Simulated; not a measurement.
# Fe2Cr2O4, PBE +U: a self-consistent calculation at fixed positions

Program: an electronic-structure code (development build), plane waves with its own PAW datasets. The cell is a known structure type with other elements put in, at an estimated volume. It was generated, and needn't be a real material.

## Input

Lengths are in Å, energies in eV and positions fractional. Keys for the starting density, mixing and convergence are left out.

```yaml
crystal:
  lattice:
    - [6.05026589, 0.0, 0.0]
    - [-1.51256597, 2.61984317, 0.0]
    - [0.0, -1.74655944, 5.62888152]
  atoms:
    - { symbol: Fe, position: [0.25, 0.0, 0.5], spin: 4.0 }
    - { symbol: Fe, position: [0.75, 0.0, 0.5], spin: -4.0 }
    - { symbol: Cr, position: [0.0, 0.0, 0.0], spin: 3.0 }
    - { symbol: Cr, position: [0.5, 0.0, 0.0], spin: -3.0 }
    - { symbol: O, position: [0.0555, 0.222, 0.333], spin: 0.0 }
    - { symbol: O, position: [0.5555, 0.222, 0.333], spin: 0.0 }
    - { symbol: O, position: [0.4445, 0.778, 0.667], spin: 0.0 }
    - { symbol: O, position: [0.9445, 0.778, 0.667], spin: 0.0 }
kpoints:
  mp_grid: { grid: [4, 7, 3], shift: [0.0, 0.0, 0.5] }
magnetization:
  spin_polarized: true
scf:
  occupations: { method: fermi_dirac }
hamiltonian:
  pseudopotentials: { kind: paw }
  xc: pbe
  hubbard:
    projectors: all-electron-ortho-atomic
    sites:
      - { species: Cr, l: d, u_eff: 2.09 }
      - { species: Fe, l: d, u_eff: 1.98 }
basis:
  ecutwfc: 420
```

## Result

- Free energy: -17979.6983 eV per cell, -2247.4623 eV per atom (its zero depends on the PAW datasets)
- Energy extrapolated to zero smearing: -17979.6553 eV per cell
- Valence electrons: 84
- k-points at the start of the run: 43
- Spin: collinear
- Total spin moment of the cell: about 0.0 μB

Electrons near each atom are the smooth valence density's integral over a sphere (radii in Å: Fe 1.40, Cr 1.40, O 0.95). The spheres may overlap, only waves up to 11 Å⁻¹ are summed, and the values aren't ionic charges. The spin moments are the program's own, from other spheres that don't overlap.

| Atom | Electrons | Spin moment, μB |
|---|---|---|
| Fe 1 | 16.15 | 3.67 |
| Fe 2 | 16.15 | -3.67 |
| Cr 3 | 13.67 | 2.78 |
| Cr 4 | 13.67 | -2.78 |
| O 5 | 5.82 | 0.05 |
| O 6 | 5.82 | -0.05 |
| O 7 | 5.82 | 0.10 |
| O 8 | 5.82 | -0.10 |

Long-wave Fourier components of the smooth valence density, as its integral over the cell times exp(-iG·r), in electrons:

| h k l | d, Å | Re | Im |
|---|---|---|---|
| 0 0 1 | 5.629 | -14.9 | 0.00 |
| 0 0 2 | 2.814 | 30.9 | 0.01 |
| 2 0 0 | 2.589 | 8.71 | 0.00 |
| 0 1 -1 | 2.589 | 8.79 | 0.00 |
| 2 -1 0 | 2.589 | 8.79 | 0.00 |
| 0 1 0 | 2.502 | 39.3 | -0.01 |
| 2 -1 1 | 2.502 | 39.3 | -0.01 |
| 2 0 -1 | 2.502 | 39.2 | -0.02 |
| 2 0 1 | 2.226 | 20.2 | -0.01 |
| 0 1 -2 | 2.226 | 20.3 | 0.00 |
| 2 -1 -1 | 2.226 | 20.3 | 0.00 |
| 0 1 1 | 2.070 | -15.4 | 0.00 |
| 2 -1 2 | 2.070 | -15.4 | 0.00 |
| 2 0 -2 | 2.070 | -15.4 | 0.00 |

This state isn't known to be the ground state.
